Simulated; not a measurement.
# Zn2W2O8, r2SCAN with spin-orbit coupling: a self-consistent calculation at fixed positions

Program: an electronic-structure code (development build), plane waves with its own PAW datasets. The cell is strained, with displaced atoms. It was generated, and needn't be a real material.

## Input

Lengths are in Å, energies in eV and positions fractional. Keys for the starting density, mixing and convergence are left out.

```yaml
crystal:
  lattice:
    - [4.78813956, -0.00586707, 0.000727]
    - [-0.00715134, 5.83701269, -0.00709979]
    - [-0.05472833, -0.00604677, 5.02255841]
  atoms:
    - { symbol: Zn, position: [0.48830687, 0.67802948, 0.25074587] }
    - { symbol: Zn, position: [0.49295924, 0.31258092, 0.74280543] }
    - { symbol: W, position: [0.98369751, 0.18896683, 0.26606254] }
    - { symbol: W, position: [0.99638173, 0.82230515, 0.75431491] }
    - { symbol: O, position: [0.26146229, 0.3615266, 0.38926455] }
    - { symbol: O, position: [0.75180607, 0.36567712, 0.12746039] }
    - { symbol: O, position: [0.75187728, 0.63369932, 0.60941735] }
    - { symbol: O, position: [0.25232582, 0.63975931, 0.870652] }
    - { symbol: O, position: [0.20624319, 0.87074927, 0.4850663] }
    - { symbol: O, position: [0.77501248, 0.90293193, 0.01365077] }
    - { symbol: O, position: [0.78215398, 0.10708641, 0.51995687] }
    - { symbol: O, position: [0.20439397, 0.09452325, 0.97069837] }
kpoints:
  mp_grid: { grid: [4, 3, 4], shift: [0.0, 0.0, 0.0] }
magnetization:
  noncollinear: true
  spin_orbit: true
scf:
  occupations: { method: fermi_dirac, width: 0.1226 }
hamiltonian:
  pseudopotentials: { kind: paw_fr }
  xc: r2scan
basis:
  ecutwfc: 500
```

## Result

- Free energy: -31942.7799 eV per cell, -2661.8983 eV per atom (its zero depends on the PAW datasets)
- Energy extrapolated to zero smearing: -31942.7799 eV per cell
- Valence electrons: 100
- k-points at the start of the run: 26
- Spin: spinor wavefunctions, with every site's spin moment under 0.01 μB

Electrons near each atom are the smooth valence density's integral over a sphere (radii in Å: Zn 1.40, W 1.40, O 0.95). The spheres may overlap, only waves up to 11 Å⁻¹ are summed, and the values aren't ionic charges.

| Atom | Electrons |
|---|---|
| Zn 1 | 10.96 |
| Zn 2 | 10.96 |
| W 3 | 14.56 |
| W 4 | 14.72 |
| O 5 | 5.83 |
| O 6 | 5.92 |
| O 7 | 5.83 |
| O 8 | 5.86 |
| O 9 | 5.94 |
| O 10 | 5.89 |
| O 11 | 6.00 |
| O 12 | 5.80 |

Long-wave Fourier components of the smooth valence density, as its integral over the cell times exp(-iG·r), in electrons:

| h k l | d, Å | Re | Im |
|---|---|---|---|
| 0 1 0 | 5.837 | 3.33 | 0.17 |
| 0 0 1 | 5.023 | -2.15 | 0.80 |
| 1 0 0 | 4.788 | 5.00 | 0.26 |
| 0 1 -1 | 3.812 | 9.64 | -0.63 |
| 0 1 1 | 3.803 | -6.70 | 2.69 |
| 1 -1 0 | 3.706 | 16.3 | 0.91 |
| 1 1 0 | 3.697 | 20.0 | 1.45 |
| 1 0 -1 | 3.484 | -1.57 | -0.37 |
| 1 0 1 | 3.447 | 1.34 | 0.51 |
| 1 -1 -1 | 2.992 | -27.2 | -1.76 |
| 1 1 -1 | 2.992 | 26.1 | 0.88 |
| 1 -1 1 | 2.973 | 28.1 | 1.88 |
| 1 1 1 | 2.964 | -28.6 | -2.38 |
| 0 2 0 | 2.918 | -18.9 | 0.15 |

This state isn't known to be the ground state.
